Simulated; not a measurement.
# Cs2GeF6, PBE: a self-consistent calculation at fixed positions

Program: an electronic-structure code (development build), plane waves with its own PAW datasets. The cell is a known structure type with other elements put in, then strained and with its atoms displaced. It was generated, and needn't be a real material.

## Input

Lengths are in Å, energies in eV and positions fractional. Keys for the starting density, mixing and convergence are left out.

```yaml
crystal:
  lattice:
    - [3.018569, 5.140711, 0.012715]
    - [-2.941768, 5.09637, -0.047768]
    - [0.050044, -0.016745, 4.814221]
  atoms:
    - { symbol: Cs, position: [0.336845, 0.32548, 0.705199] }
    - { symbol: Cs, position: [0.665957, 0.655152, 0.295351] }
    - { symbol: Ge, position: [0.997269, 0.013456, 0.988728] }
    - { symbol: F, position: [0.144233, 0.701784, 0.207499] }
    - { symbol: F, position: [0.18967, 0.129416, 0.218504] }
    - { symbol: F, position: [0.698404, 0.165623, 0.235169] }
    - { symbol: F, position: [0.86663, 0.290347, 0.766353] }
    - { symbol: F, position: [0.26875, 0.86948, 0.79707] }
    - { symbol: F, position: [0.820726, 0.857842, 0.780654] }
kpoints:
  mp_grid: { grid: [4, 4, 4], shift: [0.5, 0.0, 0.5] }
magnetization:
  spin_polarized: false
scf:
  occupations: { method: fermi_dirac }
  lower_state_search: "off"
hamiltonian:
  pseudopotentials: { kind: paw }
  xc: pbe
basis:
  ecutwfc: 420
```

## Result

- Free energy: -20493.5544 eV per cell, -2277.0616 eV per atom (its zero depends on the PAW datasets)
- Energy extrapolated to zero smearing: -20493.5544 eV per cell
- Valence electrons: 74
- k-points at the start of the run: 32
- Spin: not polarised

Electrons near each atom are the smooth valence density's integral over a sphere (radii in Å: Cs 1.40, Ge 1.40, F 0.96). The spheres may overlap, only waves up to 11 Å⁻¹ are summed, and the values aren't ionic charges.

| Atom | Electrons |
|---|---|
| Cs 1 | 6.74 |
| Cs 2 | 6.75 |
| Ge 3 | 14.67 |
| F 4 | 6.70 |
| F 5 | 6.71 |
| F 6 | 6.69 |
| F 7 | 6.74 |
| F 8 | 6.83 |
| F 9 | 6.69 |

Long-wave Fourier components of the smooth valence density, as its integral over the cell times exp(-iG·r), in electrons:

| h k l | d, Å | Re | Im |
|---|---|---|---|
| 1 0 0 | 5.184 | 16.3 | -0.51 |
| 1 1 0 | 5.118 | 16.1 | -1.17 |
| 0 1 0 | 5.116 | 18.3 | -1.93 |
| 0 0 1 | 4.813 | 15.6 | 0.69 |
| 1 0 1 | 3.553 | 11.5 | 0.74 |
| 0 1 -1 | 3.544 | 13.7 | -0.96 |
| 1 1 -1 | 3.519 | 11.7 | -0.82 |
| 1 0 -1 | 3.502 | 14.8 | -4.49 |
| 1 1 1 | 3.494 | 14.0 | -0.70 |
| 0 1 1 | 3.469 | 13.2 | 2.78 |
| 2 1 0 | 2.980 | 5.55 | -1.35 |
| 1 -1 0 | 2.979 | 5.91 | -1.76 |
| 1 2 0 | 2.942 | 4.88 | -2.68 |
| 2 0 0 | 2.592 | -10.8 | -1.00 |

This state isn't known to be the ground state.
